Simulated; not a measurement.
# O2NiAg2, HSE06: a self-consistent calculation at fixed positions

Program: an electronic-structure code (development build), plane waves with its own PAW datasets. The cell is a crystal's, with a point defect. It was generated, and needn't be a real material.

## Input

Lengths are in Å, energies in eV and positions fractional. Keys for the starting density, mixing and convergence are left out.

```yaml
crystal:
  lattice:
    - [0.005138, 3.021583, -0.020803]
    - [2.601864, -1.506342, 0.000727]
    - [-0.834792, 1.566621, -8.316482]
  atoms:
    - { symbol: O, position: [0.989754, 0.967964, 0.016624] }
    - { symbol: Ni, position: [0.415408, 0.681072, 0.88942], spin: 2.0 }
    - { symbol: O, position: [0.586072, 0.275588, 0.108512] }
    - { symbol: Ag, position: [0.788905, 0.298618, 0.636192] }
    - { symbol: Ag, position: [0.120083, 0.716935, 0.366148] }
kpoints:
  mp_grid: { grid: [7, 7, 2], shift: [0, 0, 0] }
magnetization:
  spin_polarized: true
scf:
  occupations: { method: gaussian, width: 0.1738 }
hamiltonian:
  pseudopotentials: { kind: paw }
  xc: hse06
basis:
  ecutwfc: 420
```

## Result

- Free energy: -22151.1268 eV per cell, -4430.2254 eV per atom (its zero depends on the PAW datasets)
- Energy extrapolated to zero smearing: -22151.1200 eV per cell
- Valence electrons: 68
- k-points at the start of the run: 50
- Spin: collinear
- Total spin moment of the cell: about -0.5 μB

Electrons near each atom are the smooth valence density's integral over a sphere (radii in Å: O 0.95, Ni 1.38, Ag 1.40). The spheres may overlap, only waves up to 11 Å⁻¹ are summed, and the values aren't ionic charges. The spin moments are the program's own, from other spheres that don't overlap.

| Atom | Electrons | Spin moment, μB |
|---|---|---|
| O 1 | 5.59 | -0.50 |
| Ni 2 | 17.57 | 1.41 |
| O 3 | 5.32 | -1.26 |
| Ag 4 | 18.14 | -0.01 |
| Ag 5 | 17.98 | -0.01 |

Long-wave Fourier components of the smooth valence density, as the integral over the cell of the density times exp(-iG·r), in electrons:

| h k l | d, Å | Re | Im |
|---|---|---|---|
| 0 0 1 | 8.309 | -0.25 | 6.96 |
| 0 0 2 | 4.154 | 4.96 | 9.02 |
| 0 0 3 | 2.769 | 15.3 | 5.87 |
| 1 0 0 | 2.599 | 0.75 | -0.89 |
| 1 -1 1 | 2.598 | 0.77 | 9.12 |
| 0 1 0 | 2.592 | -7.72 | 8.66 |
| 1 0 1 | 2.570 | -22.6 | -14.2 |
| 1 -1 0 | 2.550 | -18.8 | 1.21 |
| 0 1 -1 | 2.546 | -3.47 | 10.3 |
| 1 -1 2 | 2.414 | -4.31 | 2.89 |
| 0 1 1 | 2.409 | 8.78 | 2.02 |
| 1 0 -1 | 2.400 | -5.54 | 3.98 |
| 1 0 2 | 2.332 | 24.2 | -3.90 |
| 1 -1 -1 | 2.304 | 26.9 | 11.8 |

This state isn't known to be the ground state.
